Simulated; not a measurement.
# Cs2F12Bi2, revPBE: a self-consistent calculation at fixed positions

Program: an electronic-structure code (development build), plane waves with its own PAW datasets. The cell is a slab in vacuum. It was generated, and needn't be a real material.

## Input

Lengths are in Å, energies in eV and positions fractional. Keys for the starting density, mixing and convergence are left out.

```yaml
crystal:
  lattice:
    - [7.867644, 0.0, 0.0]
    - [-3.785125, 6.589683, 0.0]
    - [0.0, 0.0, 13.533535]
  atoms:
    - { symbol: Cs, position: [0.72579, 0.257871, 0.146166] }
    - { symbol: Cs, position: [0.072471, 0.951846, 0.340417] }
    - { symbol: F, position: [0.465883, 0.463833, 0.164011] }
    - { symbol: F, position: [0.807964, 0.115178, 0.372285] }
    - { symbol: F, position: [0.548227, 0.834106, 0.159047] }
    - { symbol: F, position: [0.89539, 0.54046, 0.365785] }
    - { symbol: F, position: [0.155923, 0.522429, 0.163141] }
    - { symbol: F, position: [0.501393, 0.221585, 0.374198] }
    - { symbol: F, position: [0.006458, 0.109417, 0.121949] }
    - { symbol: F, position: [0.318289, 0.776557, 0.324916] }
    - { symbol: F, position: [0.932788, 0.731032, 0.123648] }
    - { symbol: F, position: [0.271212, 0.409658, 0.329588] }
    - { symbol: F, position: [0.268836, 0.998397, 0.12233] }
    - { symbol: F, position: [0.655673, 0.717572, 0.325326] }
    - { symbol: Bi, position: [0.05422, 0.947557, 0.032912] }
    - { symbol: Bi, position: [0.398023, 0.610941, 0.251903] }
kpoints:
  mp_grid: { grid: [3, 3, 1], shift: [0.5, 0.5, 0.0] }
magnetization:
  spin_polarized: false
scf:
  occupations: { method: fermi_dirac }
  lower_state_search: "off"
hamiltonian:
  pseudopotentials: { kind: paw }
  xc: revpbe
basis:
  ecutwfc: 420
```

## Result

- Free energy: -45882.2600 eV per cell, -2867.6413 eV per atom (its zero depends on the PAW datasets)
- Energy extrapolated to zero smearing: -45882.0284 eV per cell
- Valence electrons: 132
- k-points at the start of the run: 5
- Spin: not polarised

Electrons near each atom are the smooth valence density's integral over a sphere (radii in Å: Cs 1.40, F 0.96, Bi 1.40). The spheres may overlap, only waves up to 11 Å⁻¹ are summed, and the values aren't ionic charges.

| Atom | Electrons |
|---|---|
| Cs 1 | 6.70 |
| Cs 2 | 6.70 |
| F 3 | 6.79 |
| F 4 | 6.42 |
| F 5 | 6.74 |
| F 6 | 6.43 |
| F 7 | 6.71 |
| F 8 | 6.42 |
| F 9 | 6.77 |
| F 10 | 6.74 |
| F 11 | 6.77 |
| F 12 | 6.92 |
| F 13 | 6.74 |
| F 14 | 6.69 |
| Bi 15 | 13.39 |
| Bi 16 | 14.20 |

Long-wave Fourier components of the smooth valence density, as its integral over the cell times exp(-iG·r), in electrons:

| h k l | d, Å | Re | Im |
|---|---|---|---|
| 0 0 1 | 13.534 | 15.9 | -97.1 |
| 1 0 0 | 6.822 | 3.25 | -13.8 |
| 0 0 2 | 6.767 | -26.9 | -6.94 |
| 1 -1 0 | 6.688 | 14.3 | 4.54 |
| 0 1 0 | 6.590 | 3.48 | 15.2 |
| 1 0 1 | 6.092 | 2.98 | 0.43 |
| 1 0 -1 | 6.092 | 25.3 | -16.0 |
| 1 -1 1 | 5.996 | 23.9 | -13.3 |
| 1 -1 -1 | 5.996 | -1.77 | -0.13 |
| 0 1 1 | 5.925 | 26.5 | 13.8 |
| 0 1 -1 | 5.925 | 0.40 | -2.44 |
| 1 0 2 | 4.804 | 17.7 | 0.62 |
| 1 0 -2 | 4.804 | 30.2 | 15.3 |
| 1 -1 2 | 4.757 | 1.90 | -29.5 |

This state isn't known to be the ground state.
